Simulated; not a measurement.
# C4N2OPH11, r2SCAN: a self-consistent calculation at fixed positions

Program: an electronic-structure code (development build), plane waves with its own PAW datasets. The system is an isolated atom, molecule or cluster in a periodic box.

## Input

Lengths are in Å, energies in eV and positions fractional. Keys for the starting density, mixing and convergence are left out.

```yaml
crystal:
  lattice:
    - [14.657466, 0.0, 0.0]
    - [0.0, 15.366469, 0.0]
    - [0.0, 0.0, 15.831563]
  atoms:
    - { symbol: C, position: [0.399273622, 0.473026263, 0.383434582] }
    - { symbol: C, position: [0.466587246, 0.503596947, 0.434577151] }
    - { symbol: C, position: [0.531313779, 0.444777081, 0.480633562] }
    - { symbol: C, position: [0.479655679, 0.607350234, 0.464833635] }
    - { symbol: "N", position: [0.446633322, 0.619318567, 0.551518428] }
    - { symbol: "N", position: [0.586840938, 0.46556134, 0.542832134] }
    - { symbol: O, position: [0.535214869, 0.481656615, 0.617593682] }
    - { symbol: P, position: [0.577040442, 0.383722898, 0.682211207] }
    - { symbol: H, position: [0.429554878, 0.479281877, 0.317788793] }
    - { symbol: H, position: [0.378410382, 0.412174246, 0.392429144] }
    - { symbol: H, position: [0.343244421, 0.513839667, 0.377860409] }
    - { symbol: H, position: [0.514128668, 0.379593014, 0.470157413] }
    - { symbol: H, position: [0.546625817, 0.624757889, 0.46138951] }
    - { symbol: H, position: [0.434184394, 0.637321399, 0.425638855] }
    - { symbol: H, position: [0.502866421, 0.629804951, 0.580904964] }
    - { symbol: H, position: [0.400444824, 0.672592736, 0.550512874] }
    - { symbol: H, position: [0.61874937, 0.524961029, 0.53488447] }
    - { symbol: H, position: [0.551743319, 0.327407264, 0.610891968] }
    - { symbol: H, position: [0.656755579, 0.384481199, 0.665804104] }
kpoints:
  mp_grid: { grid: [1, 1, 1], shift: [0.0, 0.0, 0.0] }
magnetization:
  spin_polarized: false
scf:
  occupations: { method: fermi_dirac }
  lower_state_search: "off"
hamiltonian:
  pseudopotentials: { kind: paw }
  xc: r2scan
basis:
  ecutwfc: 500
```

## Result

- Free energy: -3273.6378 eV per cell, -172.2967 eV per atom (its zero depends on the PAW datasets)
- Energy extrapolated to zero smearing: -3273.6378 eV per cell
- Valence electrons: 48
- k-points at the start of the run: 1
- Spin: not polarised

Electrons near each atom are the smooth valence density's integral over a sphere (radii in Å: C 1.06, N 1.02, O 0.95, P 1.39, H 0.66). The spheres may overlap, only waves up to 11 Å⁻¹ are summed, and the values aren't ionic charges.

| Atom | Electrons |
|---|---|
| C 1 | 5.02 |
| C 2 | 4.44 |
| C 3 | 4.82 |
| C 4 | 4.73 |
| N 5 | 5.49 |
| N 6 | 5.71 |
| O 7 | 5.74 |
| P 8 | 5.08 |
| H 9 | 0.82 |
| H 10 | 1.00 |
| H 11 | 0.94 |
| H 12 | 0.94 |
| H 13 | 0.99 |
| H 14 | 0.99 |
| H 15 | 1.09 |
| H 16 | 0.89 |
| H 17 | 0.95 |
| H 18 | 0.72 |
| H 19 | 0.96 |

Long-wave Fourier components of the smooth valence density, as its integral over the cell times exp(-iG·r), in electrons:

| h k l | d, Å | Re | Im |
|---|---|---|---|
| 0 0 1 | 15.832 | -38.7 | 5.28 |
| 0 1 0 | 15.367 | -40.6 | -0.74 |
| 1 0 0 | 14.658 | -42.5 | 0.87 |
| 0 1 1 | 11.027 | 35.7 | -5.15 |
| 0 1 -1 | 11.027 | 29.9 | 1.60 |
| 1 0 1 | 10.755 | 27.5 | -4.98 |
| 1 0 -1 | 10.755 | 41.5 | 4.82 |
| 1 1 0 | 10.606 | 40.4 | -0.77 |
| 1 -1 0 | 10.606 | 31.5 | -0.77 |
| 1 1 1 | 8.812 | -28.8 | 8.53 |
| 1 1 -1 | 8.812 | -36.2 | -3.70 |
| 1 -1 1 | 8.812 | -17.5 | -1.18 |
| 1 -1 -1 | 8.812 | -34.6 | -2.12 |
| 0 0 2 | 7.916 | 18.9 | -4.79 |

This state isn't known to be the ground state.
